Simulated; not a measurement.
# WNdO2, PBE: a self-consistent calculation at fixed positions

Program: an electronic-structure code (development build), plane waves with its own PAW datasets. The cell is a known structure type with other elements put in, then strained and with its atoms displaced. It was generated, and needn't be a real material.

## Input

Lengths are in Å, energies in eV and positions fractional. Keys for the starting density, mixing and convergence are left out.

```yaml
crystal:
  lattice:
    - [3.345767, 0.000642, -4.2e-05]
    - [-1.672328, 2.896254, 0.000649]
    - [-0.000442, -1.929804, 5.730546]
  atoms:
    - { symbol: W, position: [0.492314, 0.978397, 0.488529] }
    - { symbol: Nd, position: [0.959137, 0.987817, 0.985384] }
    - { symbol: O, position: [0.256072, 0.505296, 0.779463] }
    - { symbol: O, position: [0.762611, 0.553621, 0.233317] }
kpoints:
  mp_grid: { grid: [6, 7, 3], shift: [0.0, 0.0, 0.0] }
magnetization:
  spin_polarized: false
scf:
  occupations: { method: fermi_dirac }
  lower_state_search: "off"
hamiltonian:
  pseudopotentials: { kind: paw }
  xc: pbe
basis:
  ecutwfc: 420
```

## Result

- Free energy: -18848.8225 eV per cell, -4712.2056 eV per atom (its zero depends on the PAW datasets)
- Energy extrapolated to zero smearing: -18848.5946 eV per cell
- Valence electrons: 40
- k-points at the start of the run: 64
- Spin: not polarised

Electrons near each atom are the smooth valence density's integral over a sphere (radii in Å: W 1.40, Nd 1.40, O 0.95). The spheres may overlap, only waves up to 11 Å⁻¹ are summed, and the values aren't ionic charges.

| Atom | Electrons |
|---|---|
| W 1 | 11.99 |
| Nd 2 | 11.95 |
| O 3 | 5.68 |
| O 4 | 5.64 |

Long-wave Fourier components of the smooth valence density, as its integral over the cell times exp(-iG·r), in electrons:

| h k l | d, Å | Re | Im |
|---|---|---|---|
| 0 0 1 | 5.731 | 1.16 | 0.13 |
| 0 0 2 | 2.865 | 4.80 | 2.82 |
| 1 0 0 | 2.858 | -0.68 | 1.24 |
| 1 -1 0 | 2.857 | 0.38 | 1.88 |
| 0 1 -1 | 2.856 | -3.06 | -0.16 |
| 1 0 -1 | 2.746 | 4.12 | 0.95 |
| 0 1 0 | 2.745 | 4.20 | 2.88 |
| 1 -1 1 | 2.745 | 4.21 | 0.79 |
| 1 0 1 | 2.403 | 17.1 | 1.54 |
| 1 -1 -1 | 2.402 | 17.3 | 0.77 |
| 0 1 -2 | 2.402 | 16.6 | -1.23 |
| 0 1 1 | 2.216 | -0.75 | -0.36 |
| 1 0 -2 | 2.216 | -2.93 | 0.72 |
| 1 -1 2 | 2.215 | -3.89 | 1.00 |

This state isn't known to be the ground state.
